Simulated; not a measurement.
# CuZn15Se16, PBE +U: a self-consistent calculation at fixed positions

Program: an electronic-structure code (development build), plane waves with its own PAW datasets. The cell is a crystal's, with a point defect. It was generated, and needn't be a real material.

## Input

Lengths are in Å, energies in eV and positions fractional. Keys for the starting density, mixing and convergence are left out.

```yaml
crystal:
  lattice:
    - [-5.64490499, 5.64490499, 5.64490499]
    - [5.64490499, -5.64490499, 5.64490499]
    - [5.64490499, 5.64490499, -5.64490499]
  atoms:
    - { symbol: Cu, position: [0.0, 0.0, 0.0], spin: 1.0 }
    - { symbol: Zn, position: [0.0, 0.25, 0.75] }
    - { symbol: Zn, position: [0.0, 0.5, 0.5] }
    - { symbol: Zn, position: [0.0, 0.75, 0.25] }
    - { symbol: Zn, position: [0.25, 0.0, 0.75] }
    - { symbol: Zn, position: [0.25, 0.25, 0.5] }
    - { symbol: Zn, position: [0.25, 0.5, 0.25] }
    - { symbol: Zn, position: [0.25, 0.75, 0.0] }
    - { symbol: Zn, position: [0.5, 0.0, 0.5] }
    - { symbol: Zn, position: [0.5, 0.25, 0.25] }
    - { symbol: Zn, position: [0.5, 0.5, 0.0] }
    - { symbol: Zn, position: [0.5, 0.75, 0.75] }
    - { symbol: Zn, position: [0.75, 0.0, 0.25] }
    - { symbol: Zn, position: [0.75, 0.25, 0.0] }
    - { symbol: Zn, position: [0.75, 0.5, 0.75] }
    - { symbol: Zn, position: [0.75, 0.75, 0.5] }
    - { symbol: Se, position: [0.25718371, 0.25718371, 0.25718371] }
    - { symbol: Se, position: [0.25, 0.5, 0.0] }
    - { symbol: Se, position: [0.25, 0.75, 0.75] }
    - { symbol: Se, position: [0.25, 0.0, 0.5] }
    - { symbol: Se, position: [0.5, 0.25, 0.0] }
    - { symbol: Se, position: [0.5, 0.5, 0.75] }
    - { symbol: Se, position: [0.5, 0.75, 0.5] }
    - { symbol: Se, position: [0.5, 0.0, 0.25] }
    - { symbol: Se, position: [0.75, 0.25, 0.75] }
    - { symbol: Se, position: [0.75, 0.5, 0.5] }
    - { symbol: Se, position: [0.75, 0.75, 0.25] }
    - { symbol: Se, position: [0.74281629, 0.0, 0.0] }
    - { symbol: Se, position: [0.0, 0.25, 0.5] }
    - { symbol: Se, position: [0.0, 0.5, 0.25] }
    - { symbol: Se, position: [0.0, 0.74281629, 0.0] }
    - { symbol: Se, position: [0.0, 0.0, 0.74281629] }
kpoints:
  mp_grid: { grid: [3, 3, 3], shift: [0.5, 0.5, 0.5] }
magnetization:
  spin_polarized: true
scf:
  occupations: { method: fermi_dirac, width: 0.0462 }
hamiltonian:
  pseudopotentials: { kind: paw }
  xc: pbe
  hubbard:
    projectors: all-electron-ortho-atomic
    sites: [{ species: Cu, l: d, u_eff: 3.12 }]
basis:
  ecutwfc: 420
```

## Result

- Free energy: -143936.3888 eV per cell, -4498.0122 eV per atom (its zero depends on the PAW datasets)
- Energy extrapolated to zero smearing: -143936.3519 eV per cell
- Valence electrons: 455
- k-points at the start of the run: 4
- Spin: collinear, with every site's spin moment under 0.01 μB

Electrons near each atom are the smooth valence density's integral over a sphere (radii in Å: Cu 1.40, Zn 1.40, Se 1.40). The spheres may overlap, only waves up to 11 Å⁻¹ are summed, and the values aren't ionic charges.

| Atom | Electrons |
|---|---|
| Cu 1 | 18.37 |
| Zn 2 | 11.32 |
| Zn 3 | 11.31 |
| Zn 4 | 11.32 |
| Zn 5 | 11.32 |
| Zn 6 | 11.32 |
| Zn 7 | 11.32 |
| Zn 8 | 11.32 |
| Zn 9 | 11.31 |
| Zn 10 | 11.32 |
| Zn 11 | 11.31 |
| Zn 12 | 11.32 |
| Zn 13 | 11.32 |
| Zn 14 | 11.32 |
| Zn 15 | 11.32 |
| Zn 16 | 11.32 |
| Se 17 | 15.12 |
| Se 18 | 15.14 |
| Se 19 | 15.14 |
| Se 20 | 15.14 |
| Se 21 | 15.14 |
| Se 22 | 15.14 |
| Se 23 | 15.14 |
| Se 24 | 15.14 |
| Se 25 | 15.14 |
| Se 26 | 15.14 |
| Se 27 | 15.14 |
| Se 28 | 15.12 |
| Se 29 | 15.14 |
| Se 30 | 15.14 |
| Se 31 | 15.12 |
| Se 32 | 15.12 |

Eigenvalues of the Hubbard occupation matrices (spin up; spin down):

- Cu 1 3d: 0.97 0.97 0.97 0.99 0.99; 0.97 0.97 0.97 0.99 0.99

Long-wave Fourier components of the smooth valence density, as its integral over the cell times exp(-iG·r), in electrons:

| h k l | d, Å | Re | Im |
|---|---|---|---|
| 0 0 1 | 7.983 | 5.63 | 0.00 |
| 0 1 0 | 7.983 | 5.63 | 0.00 |
| 0 1 -1 | 7.983 | 5.63 | 0.00 |
| 1 0 0 | 7.983 | 5.63 | 0.00 |
| 1 0 -1 | 7.983 | 5.63 | 0.00 |
| 1 -1 0 | 7.983 | 5.63 | 0.00 |
| 1 1 -1 | 5.645 | 4.30 | 0.00 |
| 1 -1 1 | 5.645 | 4.30 | 0.00 |
| 1 -1 -1 | 5.645 | 4.30 | 0.00 |
| 0 1 1 | 4.609 | 5.60 | 1.20 |
| 0 1 -2 | 4.609 | 5.60 | 1.20 |
| 0 2 -1 | 4.609 | 5.60 | -1.20 |
| 1 0 1 | 4.609 | 5.60 | 1.20 |
| 1 0 -2 | 4.609 | 5.60 | 1.20 |

This state isn't known to be the ground state.
